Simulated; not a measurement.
# SrO6GeTe, r2SCAN: a self-consistent calculation at fixed positions

Program: an electronic-structure code (development build), plane waves with its own PAW datasets. The cell is a slab in vacuum. It was generated, and needn't be a real material.

## Input

Lengths are in Å, energies in eV and positions fractional. Keys for the starting density, mixing and convergence are left out.

```yaml
crystal:
  lattice:
    - [4.982658, 0.0, 0.0]
    - [2.444808, -4.349554, 0.0]
    - [0.0, 0.0, 20.82633824]
  atoms:
    - { symbol: Sr, position: [0.009005, 0.00557, 0.59186296] }
    - { symbol: O, position: [0.670199, 0.355236, 0.40813704] }
    - { symbol: O, position: [0.393769, 0.005326, 0.42046108] }
    - { symbol: O, position: [0.977619, 0.607601, 0.40867454] }
    - { symbol: O, position: [0.623611, 0.013996, 0.51263608] }
    - { symbol: O, position: [0.405207, 0.630234, 0.5077643] }
    - { symbol: O, position: [0.999223, 0.386577, 0.50671544] }
    - { symbol: Ge, position: [0.652289, 0.691311, 0.46086973] }
    - { symbol: Te, position: [0.333452, 0.336574, 0.45792575] }
kpoints:
  mp_grid: { grid: [4, 4, 1], shift: [0.5, 0.0, 0.0] }
magnetization:
  spin_polarized: false
scf:
  occupations: { method: fermi_dirac }
  lower_state_search: "off"
hamiltonian:
  pseudopotentials: { kind: paw }
  xc: r2scan
efield:
  axis: 3
  dipole_correction: true
  amplitude: 0.176
basis:
  ecutwfc: 500
```

## Result

- Free energy: -18258.9054 eV per cell, -2028.7673 eV per atom (its zero depends on the PAW datasets)
- Energy extrapolated to zero smearing: -18258.8379 eV per cell
- Valence electrons: 76
- k-points at the start of the run: 8
- Spin: not polarised

Electrons near each atom are the smooth valence density's integral over a sphere (radii in Å: Sr 1.40, O 0.95, Ge 1.40, Te 1.40). The spheres may overlap, only waves up to 11 Å⁻¹ are summed, and the values aren't ionic charges.

| Atom | Electrons |
|---|---|
| Sr 1 | 7.94 |
| O 2 | 5.62 |
| O 3 | 6.10 |
| O 4 | 5.77 |
| O 5 | 5.85 |
| O 6 | 5.91 |
| O 7 | 5.87 |
| Ge 8 | 15.59 |
| Te 9 | 15.80 |

Long-wave Fourier components of the smooth valence density, as its integral over the cell times exp(-iG·r), in electrons:

| h k l | d, Å | Re | Im |
|---|---|---|---|
| 0 0 1 | 20.826 | -69.9 | -10.7 |
| 0 0 2 | 10.413 | 54.0 | 19.5 |
| 0 0 3 | 6.942 | -33.6 | -24.5 |
| 0 0 4 | 5.207 | 14.7 | 24.7 |
| 0 1 0 | 4.350 | -7.92 | -0.90 |
| 1 0 0 | 4.343 | -10.1 | 1.59 |
| 1 1 0 | 4.304 | -11.2 | -1.60 |
| 0 1 1 | 4.258 | 7.56 | 8.06 |
| 0 1 -1 | 4.258 | 8.56 | -6.81 |
| 1 0 1 | 4.252 | 11.6 | 5.40 |
| 1 0 -1 | 4.252 | 9.60 | -7.93 |
| 1 1 1 | 4.215 | 11.5 | 9.26 |
| 1 1 -1 | 4.215 | 11.3 | -6.21 |
| 0 0 5 | 4.165 | -1.40 | -20.8 |

This state isn't known to be the ground state.
